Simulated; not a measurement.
# La3NAl, HSE06: a self-consistent calculation at fixed positions

Program: an electronic-structure code (development build), plane waves with its own PAW datasets. The cell is a known structure type with other elements put in, at an estimated volume, with no exact symmetry. It was generated, and needn't be a real material.

## Input

Lengths are in Å, energies in eV and positions fractional. Keys for the starting density, mixing and convergence are left out.

```yaml
crystal:
  lattice:
    - [4.95701681, 0.0263242, -0.04484118]
    - [0.0263242, 5.05439866, -0.02787507]
    - [-0.04484118, -0.02787507, 4.89749924]
  atoms:
    - { symbol: La, position: [0.511382, 0.486483, 0.000304] }
    - { symbol: La, position: [0.994841, 0.50086, 0.491463] }
    - { symbol: La, position: [0.492712, 0.009349, 0.498519] }
    - { symbol: "N", position: [0.497935, 0.509867, 0.508276] }
    - { symbol: Al, position: [0.016418, 0.993527, 0.003474] }
kpoints:
  mp_grid: { grid: [2, 2, 2], shift: [0, 0, 0] }
magnetization:
  spin_polarized: false
scf:
  occupations: { method: fermi_dirac }
hamiltonian:
  pseudopotentials: { kind: paw }
  xc: hse06
basis:
  ecutwfc: 420
```

## Result

The hybrid ran on the mesh above. Its free energy and density were then corrected to a 4×4×4 mesh, by adding the change that a PBE run showed between the two meshes.

- Free energy: -19689.1413 eV per cell, -3937.8283 eV per atom (its zero depends on the PAW datasets)
- Valence electrons: 41
- k-points at the start of the run: 8
- Spin: not polarised

Electrons near each atom are the smooth valence density's integral over a sphere (radii in Å: La 1.40, N 1.02, Al 1.40). The spheres may overlap, only waves up to 11 Å⁻¹ are summed, and the values aren't ionic charges.

| Atom | Electrons |
|---|---|
| La 1 | 8.33 |
| La 2 | 8.30 |
| La 3 | 8.28 |
| N 4 | 4.94 |
| Al 5 | 1.91 |

Long-wave Fourier components of the smooth valence density, as its integral over the cell times exp(-iG·r), in electrons:

| h k l | d, Å | Re | Im |
|---|---|---|---|
| 0 1 0 | 5.054 | -10.1 | -0.67 |
| 1 0 0 | 4.956 | -9.97 | 0.17 |
| 0 0 1 | 4.897 | -9.89 | -0.28 |
| 1 1 0 | 3.557 | -0.21 | -0.26 |
| 0 1 -1 | 3.536 | -0.19 | -0.36 |
| 1 -1 0 | 3.520 | -0.24 | -1.33 |
| 1 0 -1 | 3.515 | -0.21 | 0.81 |
| 0 1 1 | 3.498 | -0.20 | -0.36 |
| 1 0 1 | 3.452 | -0.16 | -0.07 |
| 1 1 -1 | 2.907 | 8.16 | -0.16 |
| 1 -1 -1 | 2.865 | 7.85 | -0.74 |
| 1 -1 1 | 2.851 | 7.70 | 0.04 |
| 1 1 1 | 2.850 | 7.78 | 0.61 |
| 0 2 0 | 2.527 | 11.5 | -0.24 |

This state isn't known to be the ground state.
